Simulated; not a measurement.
# DySi2Au2, r2SCAN: a self-consistent calculation at fixed positions

Program: an electronic-structure code (development build), plane waves with its own PAW datasets. The cell is a known structure type with other elements put in, at an estimated volume. It was generated, and needn't be a real material.

## Input

Lengths are in Å, energies in eV and positions fractional. Keys for the starting density, mixing and convergence are left out.

```yaml
crystal:
  lattice:
    - [0.0, 4.257119, 0.0]
    - [4.257119, 0.0, 0.0]
    - [2.128559, 2.128559, -5.099262]
  atoms:
    - { symbol: Dy, position: [0.0, 0.0, 0.0] }
    - { symbol: Si, position: [0.39, 0.39, 0.22] }
    - { symbol: Si, position: [0.61, 0.61, 0.78] }
    - { symbol: Au, position: [0.75, 0.25, 0.5] }
    - { symbol: Au, position: [0.25, 0.75, 0.5] }
kpoints:
  mp_grid: { grid: [5, 5, 4], shift: [0.5, 0.5, 0.5] }
magnetization:
  spin_polarized: false
scf:
  occupations: { method: fermi_dirac, width: 0.0532 }
  lower_state_search: standard
hamiltonian:
  pseudopotentials: { kind: paw }
  xc: r2scan
basis:
  ecutwfc: 500
```

## Result

- Free energy: -38221.5410 eV per cell, -7644.3082 eV per atom (its zero depends on the PAW datasets)
- Energy extrapolated to zero smearing: -38221.4716 eV per cell
- Valence electrons: 66
- k-points at the start of the run: 50 (the crystal's symmetry wasn't imposed)
- Spin: not polarised

Electrons near each atom are the smooth valence density's integral over a sphere (radii in Å: Dy 1.40, Si 1.40, Au 1.40). The spheres may overlap, only waves up to 11 Å⁻¹ are summed, and the values aren't ionic charges.

| Atom | Electrons |
|---|---|
| Dy 1 | 17.79 |
| Si 2 | 3.64 |
| Si 3 | 3.64 |
| Au 4 | 18.06 |
| Au 5 | 18.06 |

Long-wave Fourier components of the smooth valence density, as its integral over the cell times exp(-iG·r), in electrons:

| h k l | d, Å | Re | Im |
|---|---|---|---|
| 0 0 1 | 5.099 | -14.2 | 0.00 |
| 0 1 0 | 3.929 | 11.9 | 0.00 |
| 1 0 0 | 3.929 | 11.9 | 0.00 |
| 0 1 1 | 3.929 | 11.9 | 0.00 |
| 1 0 1 | 3.929 | 11.9 | 0.00 |
| 1 -1 0 | 3.010 | -8.78 | 0.00 |
| 1 1 1 | 3.010 | -8.79 | 0.00 |
| 0 1 -1 | 2.656 | 12.1 | 0.00 |
| 1 0 -1 | 2.656 | 12.1 | 0.00 |
| 0 1 2 | 2.656 | 12.1 | 0.00 |
| 1 0 2 | 2.656 | 12.1 | 0.00 |
| 1 1 0 | 2.592 | 31.8 | 0.00 |
| 1 -1 1 | 2.592 | 31.8 | 0.00 |
| 1 -1 -1 | 2.592 | 31.8 | 0.00 |

This state isn't known to be the ground state.
